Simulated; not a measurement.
# B2C4N2, PBE0: a self-consistent calculation at fixed positions

Program: an electronic-structure code (development build), plane waves with its own PAW datasets. The cell is strained, with displaced atoms. It was generated, and needn't be a real material.

## Input

Lengths are in Å, energies in eV and positions fractional. Keys for the starting density, mixing and convergence are left out.

```yaml
crystal:
  lattice:
    - [2.628499, 0.034356, -0.047563]
    - [0.068017, 5.049022, -0.001837]
    - [-0.067489, -0.001317, 3.739972]
  atoms:
    - { symbol: B, position: [0.489518, 0.994153, 0.138482] }
    - { symbol: B, position: [0.499947, 0.489952, 0.128452] }
    - { symbol: C, position: [0.006962, 0.997998, 0.845707] }
    - { symbol: C, position: [0.021076, 0.508305, 0.87243] }
    - { symbol: C, position: [0.958217, 0.243852, 0.631138] }
    - { symbol: C, position: [0.012798, 0.75841, 0.626456] }
    - { symbol: "N", position: [0.534391, 0.260284, 0.383056] }
    - { symbol: "N", position: [0.508307, 0.746217, 0.345047] }
kpoints:
  mp_grid: { grid: [5, 2, 3], shift: [0, 0, 0] }
magnetization:
  spin_polarized: false
scf:
  occupations: { method: fermi_dirac }
hamiltonian:
  pseudopotentials: { kind: paw }
  xc: pbe0
basis:
  ecutwfc: 420
```

## Result

The hybrid ran on the mesh above. Its free energy and density were then corrected to a 7×4×5 mesh, by adding the change that a PBE run showed between the two meshes.

- Free energy: -2083.6668 eV per cell, -260.4583 eV per atom (its zero depends on the PAW datasets)
- Valence electrons: 32
- k-points at the start of the run: 16
- Spin: not polarised

Electrons near each atom are the smooth valence density's integral over a sphere (radii in Å: B 1.15, C 1.06, N 1.02). The spheres may overlap, only waves up to 11 Å⁻¹ are summed, and the values aren't ionic charges.

| Atom | Electrons |
|---|---|
| B 1 | 4.01 |
| B 2 | 4.37 |
| C 3 | 4.69 |
| C 4 | 4.49 |
| C 5 | 4.51 |
| C 6 | 4.31 |
| N 7 | 5.45 |
| N 8 | 5.35 |

Long-wave Fourier components of the smooth valence density, as the integral over the cell of the density times exp(-iG·r), in electrons:

| h k l | d, Å | Re | Im |
|---|---|---|---|
| 0 1 0 | 5.048 | -0.12 | 0.15 |
| 0 0 1 | 3.738 | -2.53 | -0.01 |
| 0 1 1 | 3.004 | 0.13 | 1.24 |
| 0 1 -1 | 3.004 | -0.76 | 0.05 |
| 1 0 0 | 2.627 | -0.29 | 0.66 |
| 0 2 0 | 2.524 | -3.06 | 0.34 |
| 1 1 0 | 2.356 | 1.40 | 0.18 |
| 1 -1 0 | 2.305 | -0.51 | -0.04 |
| 1 0 -1 | 2.187 | 1.77 | -9.94 |
| 1 0 1 | 2.114 | 2.56 | 7.78 |
| 0 2 1 | 2.092 | 7.70 | 2.62 |
| 0 2 -1 | 2.092 | 7.21 | -2.98 |
| 1 1 -1 | 2.023 | -0.32 | -0.49 |
| 1 -1 -1 | 1.990 | -0.04 | 0.38 |

This state isn't known to be the ground state.
